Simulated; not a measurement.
# Sb2Ti6, r2SCAN: a self-consistent calculation at fixed positions

Program: an electronic-structure code (development build), plane waves with its own PAW datasets. The cell matches entry 1531827 of the Crystallography Open Database, at 0.968 times its volume per atom.

## Input

Lengths are in Å, energies in eV and positions fractional. Keys for the starting density, mixing and convergence are left out.

```yaml
crystal:
  lattice:
    - [5.161186, 0.0, 0.0]
    - [0.0, 5.161186, 0.0]
    - [0.0, 0.0, 5.161186]
  atoms:
    - { symbol: Sb, position: [0.0, 0.0, 0.0] }
    - { symbol: Sb, position: [0.5, 0.5, 0.5] }
    - { symbol: Ti, position: [0.0, 0.5, 0.25], spin: 1.0 }
    - { symbol: Ti, position: [0.0, 0.5, 0.75], spin: 1.0 }
    - { symbol: Ti, position: [0.25, 0.0, 0.5], spin: 1.0 }
    - { symbol: Ti, position: [0.75, 0.0, 0.5], spin: 1.0 }
    - { symbol: Ti, position: [0.5, 0.75, 0.0], spin: 1.0 }
    - { symbol: Ti, position: [0.5, 0.25, 0.0], spin: 1.0 }
kpoints:
  mp_grid: { grid: [4, 4, 4], shift: [0.5, 0.5, 0.5] }
magnetization:
  spin_polarized: true
scf:
  occupations: { method: fermi_dirac }
hamiltonian:
  pseudopotentials: { kind: paw }
  xc: r2scan
basis:
  ecutwfc: 500
```

## Result

- Free energy: -28028.1576 eV per cell, -3503.5197 eV per atom (its zero depends on the PAW datasets)
- Energy extrapolated to zero smearing: -28028.0134 eV per cell
- Valence electrons: 102
- k-points at the start of the run: 4
- Spin: collinear
- Total spin moment of the cell: about 4.2 μB

Electrons near each atom are the smooth valence density's integral over a sphere (radii in Å: Sb 1.40, Ti 1.40). The spheres may overlap, only waves up to 11 Å⁻¹ are summed, and the values aren't ionic charges. The spin moments are the program's own, from other spheres that don't overlap.

| Atom | Electrons | Spin moment, μB |
|---|---|---|
| Sb 1 | 13.46 | -0.03 |
| Sb 2 | 13.46 | -0.03 |
| Ti 3 | 11.02 | 0.48 |
| Ti 4 | 11.02 | 0.48 |
| Ti 5 | 11.02 | 0.48 |
| Ti 6 | 11.02 | 0.48 |
| Ti 7 | 11.02 | 0.48 |
| Ti 8 | 11.02 | 0.48 |

Long-wave Fourier components of the smooth valence density, as its integral over the cell times exp(-iG·r), in electrons:

| h k l | d, Å | Re | Im |
|---|---|---|---|
| 0 1 1 | 3.650 | 3.63 | 0.00 |
| 0 1 -1 | 3.650 | 3.63 | 0.00 |
| 1 0 1 | 3.650 | 3.63 | 0.00 |
| 1 0 -1 | 3.650 | 3.63 | 0.00 |
| 1 1 0 | 3.650 | 3.63 | 0.00 |
| 1 -1 0 | 3.650 | 3.63 | 0.00 |
| 0 0 2 | 2.581 | 28.6 | 0.00 |
| 0 2 0 | 2.581 | 28.6 | 0.00 |
| 2 0 0 | 2.581 | 28.6 | 0.00 |
| 0 1 2 | 2.308 | 22.6 | 0.00 |
| 0 1 -2 | 2.308 | 22.6 | 0.00 |
| 0 2 1 | 2.308 | -22.6 | 0.00 |
| 0 2 -1 | 2.308 | -22.6 | 0.00 |
| 1 0 2 | 2.308 | -22.6 | 0.00 |

This state isn't known to be the ground state.
